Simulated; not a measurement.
# Li2GeTeO6, a composed functional: a self-consistent calculation at fixed positions

Program: an electronic-structure code (development build), plane waves with its own PAW datasets. The cell matches entry 7710433 of the Crystallography Open Database, at 0.972 times its volume per atom.

## Input

Lengths are in Å, energies in eV and positions fractional. Keys for the starting density, mixing and convergence are left out.

```yaml
crystal:
  lattice:
    - [2.474366, 4.285725, 0.0]
    - [-2.474366, 4.285725, 0.0]
    - [0.0, -2.85715, 4.733121]
  atoms:
    - { symbol: Li, position: [0.30167, 0.30167, 0.90501] }
    - { symbol: Li, position: [0.03233, 0.03233, 0.09699] }
    - { symbol: Ge, position: [0.50701, 0.50701, 0.52103] }
    - { symbol: Te, position: [0.82695, 0.82695, 0.48085] }
    - { symbol: O, position: [0.873, 0.617, 0.725] }
    - { symbol: O, position: [0.235, 0.873, 0.725] }
    - { symbol: O, position: [0.617, 0.235, 0.725] }
    - { symbol: O, position: [0.103, 0.455, 0.275] }
    - { symbol: O, position: [0.717, 0.103, 0.275] }
    - { symbol: O, position: [0.455, 0.717, 0.275] }
kpoints:
  mp_grid: { grid: [5, 5, 4], shift: [0.5, 0.5, 0.5] }
magnetization:
  spin_polarized: false
scf:
  occupations: { method: fermi_dirac }
  lower_state_search: "off"
hamiltonian:
  pseudopotentials: { kind: paw }
  xc: { exchange: r2scan, correlation: pbe }
basis:
  ecutwfc: 500
```

## Result

- Free energy: -15121.3321 eV per cell, -1512.1332 eV per atom (its zero depends on the PAW datasets)
- Energy extrapolated to zero smearing: -15121.3321 eV per cell
- Valence electrons: 72
- k-points at the start of the run: 50
- Spin: not polarised

Electrons near each atom are the smooth valence density's integral over a sphere (radii in Å: Li 1.40, Ge 1.40, Te 1.40, O 0.95). The spheres may overlap, only waves up to 11 Å⁻¹ are summed, and the values aren't ionic charges.

| Atom | Electrons |
|---|---|
| Li 1 | 3.14 |
| Li 2 | 3.20 |
| Ge 3 | 14.65 |
| Te 4 | 15.56 |
| O 5 | 5.87 |
| O 6 | 5.87 |
| O 7 | 5.87 |
| O 8 | 5.87 |
| O 9 | 5.87 |
| O 10 | 5.87 |

Long-wave Fourier components of the smooth valence density, as its integral over the cell times exp(-iG·r), in electrons:

| h k l | d, Å | Re | Im |
|---|---|---|---|
| 0 0 1 | 4.733 | -24.7 | 0.05 |
| 1 1 -1 | 4.103 | -5.87 | -10.5 |
| 0 1 0 | 4.103 | -5.87 | 10.5 |
| 1 0 0 | 4.103 | -5.87 | 10.5 |
| 1 1 0 | 3.669 | 6.34 | 10.6 |
| 0 1 -1 | 3.669 | 6.34 | -10.6 |
| 1 0 -1 | 3.669 | 6.34 | -10.6 |
| 0 1 1 | 2.734 | 6.54 | -11.0 |
| 1 0 1 | 2.734 | 6.54 | -11.0 |
| 1 1 -2 | 2.734 | 6.54 | 11.0 |
| 1 2 -1 | 2.474 | 8.31 | 0.08 |
| 2 1 -1 | 2.474 | 8.31 | -0.08 |
| 1 -1 0 | 2.474 | 8.31 | 0.08 |
| 1 1 1 | 2.367 | -3.22 | -3.80 |

This state isn't known to be the ground state.
